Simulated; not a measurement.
# Au2Rb2Se2, BLYP: a self-consistent calculation at fixed positions

Program: an electronic-structure code (development build), plane waves with its own PAW datasets. The cell is a known structure type with other elements put in, at an estimated volume, with no exact symmetry. It was generated, and needn't be a real material.

## Input

Lengths are in Å, energies in eV and positions fractional. Keys for the starting density, mixing and convergence are left out.

```yaml
crystal:
  lattice:
    - [3.55106097, 4.07740257, 0.00064228]
    - [3.48243472, -4.02154329, 0.05402621]
    - [-0.05436197, 0.04320927, -6.87313923]
  atoms:
    - { symbol: Au, position: [0.004825, 0.99363, 0.993938] }
    - { symbol: Au, position: [0.980443, 0.001604, 0.494967] }
    - { symbol: Rb, position: [0.354072, 0.628878, 0.752953] }
    - { symbol: Rb, position: [0.629842, 0.368924, 0.234476] }
    - { symbol: Se, position: [0.815864, 0.208659, 0.757945] }
    - { symbol: Se, position: [0.19742, 0.797093, 0.236181] }
kpoints:
  mp_grid: { grid: [4, 4, 3], shift: [0.5, 0.0, 0.5] }
magnetization:
  spin_polarized: false
scf:
  occupations: { method: fermi_dirac }
  lower_state_search: "off"
hamiltonian:
  pseudopotentials: { kind: paw }
  xc: blyp
basis:
  ecutwfc: 420
```

## Result

- Free energy: -43876.3290 eV per cell, -7312.7215 eV per atom (its zero depends on the PAW datasets)
- Energy extrapolated to zero smearing: -43876.3290 eV per cell
- Valence electrons: 88
- k-points at the start of the run: 24
- Spin: not polarised

Electrons near each atom are the smooth valence density's integral over a sphere (radii in Å: Au 1.40, Rb 1.40, Se 1.40). The spheres may overlap, only waves up to 11 Å⁻¹ are summed, and the values aren't ionic charges.

| Atom | Electrons |
|---|---|
| Au 1 | 18.06 |
| Au 2 | 17.95 |
| Rb 3 | 7.46 |
| Rb 4 | 7.45 |
| Se 5 | 15.34 |
| Se 6 | 15.27 |

Long-wave Fourier components of the smooth valence density, as the integral over the cell of the density times exp(-iG·r), in electrons:

| h k l | d, Å | Re | Im |
|---|---|---|---|
| 0 0 1 | 6.872 | 2.88 | 0.17 |
| 1 0 0 | 5.354 | 33.8 | 0.62 |
| 0 1 0 | 5.266 | 30.8 | 0.28 |
| 1 0 -1 | 4.230 | 15.6 | -3.96 |
| 0 1 -1 | 4.222 | -16.5 | 1.27 |
| 1 0 1 | 4.216 | -15.0 | -0.86 |
| 0 1 1 | 4.140 | 16.5 | 0.42 |
| 1 -1 0 | 4.049 | 6.86 | 1.33 |
| 1 1 0 | 3.516 | 59.8 | 0.78 |
| 1 -1 1 | 3.509 | -25.4 | -3.34 |
| 1 -1 -1 | 3.469 | 22.6 | -3.28 |
| 0 0 2 | 3.436 | -7.22 | 0.20 |
| 1 1 -1 | 3.150 | 0.41 | -1.27 |
| 1 1 1 | 3.110 | 3.78 | -1.28 |

This state isn't known to be the ground state.
